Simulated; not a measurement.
# Au5Ba, PBE: a self-consistent calculation at fixed positions

Program: an electronic-structure code (development build), plane waves with its own PAW datasets. The cell is strained, with displaced atoms. It was generated, and needn't be a real material.

## Input

Lengths are in Å, energies in eV and positions fractional. Keys for the starting density, mixing and convergence are left out.

```yaml
crystal:
  lattice:
    - [2.85086, 4.975432, -0.0754]
    - [-2.788936, 4.93968, -0.029649]
    - [-0.036521, -0.048413, 4.672137]
  atoms:
    - { symbol: Au, position: [0.278329, 0.373835, 0.028915] }
    - { symbol: Au, position: [0.70342, 0.671961, 0.026228] }
    - { symbol: Ba, position: [0.022266, 0.971044, 0.032516] }
    - { symbol: Au, position: [0.489336, 0.508086, 0.513015] }
    - { symbol: Au, position: [0.4915, 0.010774, 0.520082] }
    - { symbol: Au, position: [0.00702, 0.473493, 0.51224] }
kpoints:
  mp_grid: { grid: [4, 4, 4], shift: [0.5, 0.0, 0.0] }
magnetization:
  spin_polarized: false
scf:
  occupations: { method: fermi_dirac }
  lower_state_search: "off"
hamiltonian:
  pseudopotentials: { kind: paw }
  xc: pbe
basis:
  ecutwfc: 420
```

## Result

- Free energy: -71698.4311 eV per cell, -11949.7385 eV per atom (its zero depends on the PAW datasets)
- Energy extrapolated to zero smearing: -71698.4128 eV per cell
- Valence electrons: 105
- k-points at the start of the run: 32
- Spin: not polarised

Electrons near each atom are the smooth valence density's integral over a sphere (radii in Å: Au 1.40, Ba 1.40). The spheres may overlap, only waves up to 11 Å⁻¹ are summed, and the values aren't ionic charges.

| Atom | Electrons |
|---|---|
| Au 1 | 17.94 |
| Au 2 | 17.88 |
| Ba 3 | 7.41 |
| Au 4 | 17.81 |
| Au 5 | 17.85 |
| Au 6 | 17.96 |

Long-wave Fourier components of the smooth valence density, as its integral over the cell times exp(-iG·r), in electrons:

| h k l | d, Å | Re | Im |
|---|---|---|---|
| 1 1 0 | 4.957 | -29.5 | 0.57 |
| 1 0 0 | 4.928 | -16.7 | -3.90 |
| 0 1 0 | 4.876 | -27.6 | 0.97 |
| 0 0 1 | 4.671 | -9.61 | -2.18 |
| 1 1 -1 | 3.435 | -0.05 | 2.35 |
| 1 0 -1 | 3.432 | 11.2 | 2.78 |
| 0 1 1 | 3.379 | 2.44 | 6.67 |
| 0 1 -1 | 3.367 | 1.26 | 3.88 |
| 1 1 1 | 3.365 | 0.95 | 3.19 |
| 1 0 1 | 3.350 | 10.6 | -0.24 |
| 2 1 0 | 2.866 | 11.9 | -2.29 |
| 1 2 0 | 2.836 | 12.9 | 0.03 |
| 1 -1 0 | 2.820 | 11.9 | 5.43 |
| 2 2 0 | 2.478 | 27.4 | 3.10 |

This state isn't known to be the ground state.
